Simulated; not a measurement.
# GdB2, PBE: a self-consistent calculation at fixed positions

Program: an electronic-structure code (development build), plane waves with its own PAW datasets. The cell is a known structure type with other elements put in, at an estimated volume. It was generated, and needn't be a real material.

## Input

Lengths are in Å, energies in eV and positions fractional. Keys for the starting density, mixing and convergence are left out.

```yaml
crystal:
  lattice:
    - [3.433375, 0.0, 0.0]
    - [-1.716688, 2.973395, 0.0]
    - [0.0, 0.0, 3.708046]
  atoms:
    - { symbol: Gd, position: [0.0, 0.0, 0.0] }
    - { symbol: B, position: [0.3333, 0.6667, 0.5] }
    - { symbol: B, position: [0.6666, 0.3333, 0.5] }
kpoints:
  mp_grid: { grid: [6, 6, 5], shift: [0.0, 0.0, 0.5] }
magnetization:
  spin_polarized: false
scf:
  occupations: { method: fermi_dirac }
  lower_state_search: "off"
hamiltonian:
  pseudopotentials: { kind: paw }
  xc: pbe
basis:
  ecutwfc: 420
```

## Result

- Free energy: -9638.1910 eV per cell, -3212.7303 eV per atom (its zero depends on the PAW datasets)
- Energy extrapolated to zero smearing: -9637.8332 eV per cell
- Valence electrons: 24
- k-points at the start of the run: 39
- Spin: not polarised

Electrons near each atom are the smooth valence density's integral over a sphere (radii in Å: Gd 1.40, B 1.15). The spheres may overlap, only waves up to 11 Å⁻¹ are summed, and the values aren't ionic charges.

| Atom | Electrons |
|---|---|
| Gd 1 | 16.04 |
| B 2 | 2.81 |
| B 3 | 2.81 |

Long-wave Fourier components of the smooth valence density, as its integral over the cell times exp(-iG·r), in electrons:

| h k l | d, Å | Re | Im |
|---|---|---|---|
| 0 0 1 | 3.708 | 8.73 | 0.00 |
| 0 1 0 | 2.973 | 9.03 | 0.00 |
| 1 0 0 | 2.973 | 9.02 | 0.00 |
| 1 -1 0 | 2.973 | 9.02 | 0.00 |
| 0 1 1 | 2.320 | 8.83 | 0.00 |
| 0 1 -1 | 2.320 | 8.83 | 0.00 |
| 1 0 1 | 2.320 | 8.83 | 0.00 |
| 1 0 -1 | 2.320 | 8.83 | 0.00 |
| 1 -1 1 | 2.320 | 8.83 | 0.00 |
| 1 -1 -1 | 2.320 | 8.83 | 0.00 |
| 0 0 2 | 1.854 | 6.28 | 0.00 |
| 1 -2 0 | 1.717 | 5.29 | 0.00 |
| 1 1 0 | 1.717 | 5.29 | 0.00 |
| 2 -1 0 | 1.717 | 5.29 | 0.00 |

This state isn't known to be the ground state.
